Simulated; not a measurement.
# ScIr3B, r2SCAN: a self-consistent calculation at fixed positions

Program: an electronic-structure code (development build), plane waves with its own PAW datasets. The cell is a known structure type with other elements put in, then strained and with its atoms displaced. It was generated, and needn't be a real material.

## Input

Lengths are in Å, energies in eV and positions fractional. Keys for the starting density, mixing and convergence are left out.

```yaml
crystal:
  lattice:
    - [4.222873, -0.050187, -0.026054]
    - [-0.050187, 4.120422, 0.026049]
    - [-0.026054, 0.026049, 4.154869]
  atoms:
    - { symbol: Sc, position: [0.966879, 0.961231, 0.991607] }
    - { symbol: Ir, position: [0.957138, 0.520938, 0.501414] }
    - { symbol: Ir, position: [0.455668, 0.999145, 0.508072] }
    - { symbol: Ir, position: [0.514217, 0.473888, 0.982436] }
    - { symbol: B, position: [0.527941, 0.470324, 0.477035] }
kpoints:
  mp_grid: { grid: [4, 5, 4], shift: [0.0, 0.0, 0.5] }
magnetization:
  spin_polarized: false
scf:
  occupations: { method: fermi_dirac }
  lower_state_search: "off"
hamiltonian:
  pseudopotentials: { kind: paw }
  xc: r2scan
basis:
  ecutwfc: 500
```

## Result

- Free energy: -38145.7057 eV per cell, -7629.1411 eV per atom (its zero depends on the PAW datasets)
- Energy extrapolated to zero smearing: -38145.6666 eV per cell
- Valence electrons: 65
- k-points at the start of the run: 40
- Spin: not polarised

Electrons near each atom are the smooth valence density's integral over a sphere (radii in Å: Sc 1.40, Ir 1.40, B 1.15). The spheres may overlap, only waves up to 11 Å⁻¹ are summed, and the values aren't ionic charges.

| Atom | Electrons |
|---|---|
| Sc 1 | 9.59 |
| Ir 2 | 16.31 |
| Ir 3 | 16.21 |
| Ir 4 | 16.22 |
| B 5 | 4.10 |

Long-wave Fourier components of the smooth valence density, as its integral over the cell times exp(-iG·r), in electrons:

| h k l | d, Å | Re | Im |
|---|---|---|---|
| 1 0 0 | 4.222 | -6.89 | 3.09 |
| 0 0 1 | 4.154 | -6.80 | 2.31 |
| 0 1 0 | 4.119 | -6.63 | 1.21 |
| 1 -1 0 | 2.984 | -1.60 | -9.89 |
| 1 0 -1 | 2.979 | -2.46 | 2.93 |
| 0 1 1 | 2.943 | -2.40 | -1.28 |
| 1 0 1 | 2.943 | -2.46 | 1.00 |
| 1 1 0 | 2.914 | -2.47 | -0.66 |
| 0 1 -1 | 2.907 | -2.45 | -1.01 |
| 1 -1 -1 | 2.444 | 26.2 | 2.94 |
| 1 -1 1 | 2.404 | 26.2 | 3.91 |
| 1 1 1 | 2.386 | 25.7 | 6.41 |
| 1 1 -1 | 2.385 | 25.9 | 5.41 |
| 2 0 0 | 2.111 | 21.3 | 6.92 |

This state isn't known to be the ground state.
